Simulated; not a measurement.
# Ge4Hf2, PBE with spin-orbit coupling: a self-consistent calculation at fixed positions

Program: an electronic-structure code (development build), plane waves with its own PAW datasets. The cell is a known structure type with other elements put in, then strained and with its atoms displaced. It was generated, and needn't be a real material.

## Input

Lengths are in Å, energies in eV and positions fractional. Keys for the starting density, mixing and convergence are left out.

```yaml
crystal:
  lattice:
    - [-0.000477, 3.974719, 0.000485]
    - [3.972133, -0.000477, 0.000721]
    - [1.984614, 1.986305, -6.690939]
  atoms:
    - { symbol: Ge, position: [0.403664, 0.435816, 0.181796] }
    - { symbol: Ge, position: [0.19191, 0.673647, 0.645626] }
    - { symbol: Ge, position: [0.357626, 0.846687, 0.318377] }
    - { symbol: Ge, position: [0.590207, 0.549035, 0.819301] }
    - { symbol: Hf, position: [0.011583, 0.978454, 0.994686] }
    - { symbol: Hf, position: [0.783866, 0.228699, 0.464349] }
kpoints:
  mp_grid: { grid: [5, 5, 3], shift: [0.5, 0.0, 0.5] }
magnetization:
  noncollinear: true
  spin_orbit: true
scf:
  occupations: { method: fermi_dirac }
hamiltonian:
  pseudopotentials: { kind: paw_fr }
  xc: pbe
basis:
  ecutwfc: 420
```

## Result

- Free energy: -48657.1103 eV per cell, -8109.5184 eV per atom (its zero depends on the PAW datasets)
- Energy extrapolated to zero smearing: -48657.0485 eV per cell
- Valence electrons: 108
- k-points at the start of the run: 38
- Spin: spinor wavefunctions, with every site's spin moment under 0.01 μB

Electrons near each atom are the smooth valence density's integral over a sphere (radii in Å: Ge 1.40, Hf 1.40). The spheres may overlap, only waves up to 11 Å⁻¹ are summed, and the values aren't ionic charges.

| Atom | Electrons |
|---|---|
| Ge 1 | 13.70 |
| Ge 2 | 13.51 |
| Ge 3 | 13.82 |
| Ge 4 | 13.36 |
| Hf 5 | 23.82 |
| Hf 6 | 23.95 |

Long-wave Fourier components of the smooth valence density, as its integral over the cell times exp(-iG·r), in electrons:

| h k l | d, Å | Re | Im |
|---|---|---|---|
| 0 0 1 | 6.691 | -1.85 | -6.00 |
| 1 0 0 | 3.811 | 2.86 | -1.11 |
| 1 0 1 | 3.810 | 2.27 | -1.87 |
| 0 1 0 | 3.808 | 3.05 | 0.68 |
| 0 1 1 | 3.808 | -1.96 | 1.95 |
| 0 0 2 | 3.346 | 12.5 | 7.25 |
| 1 0 -1 | 2.968 | 12.8 | -16.9 |
| 1 0 2 | 2.967 | 15.5 | 15.9 |
| 0 1 -1 | 2.967 | 17.2 | 18.8 |
| 0 1 2 | 2.966 | 32.8 | -9.50 |
| 1 -1 0 | 2.810 | 0.18 | 3.44 |
| 1 1 1 | 2.809 | -0.20 | 2.33 |
| 1 -1 1 | 2.591 | 50.4 | -4.78 |
| 1 -1 -1 | 2.591 | 40.9 | -14.2 |

This state isn't known to be the ground state.
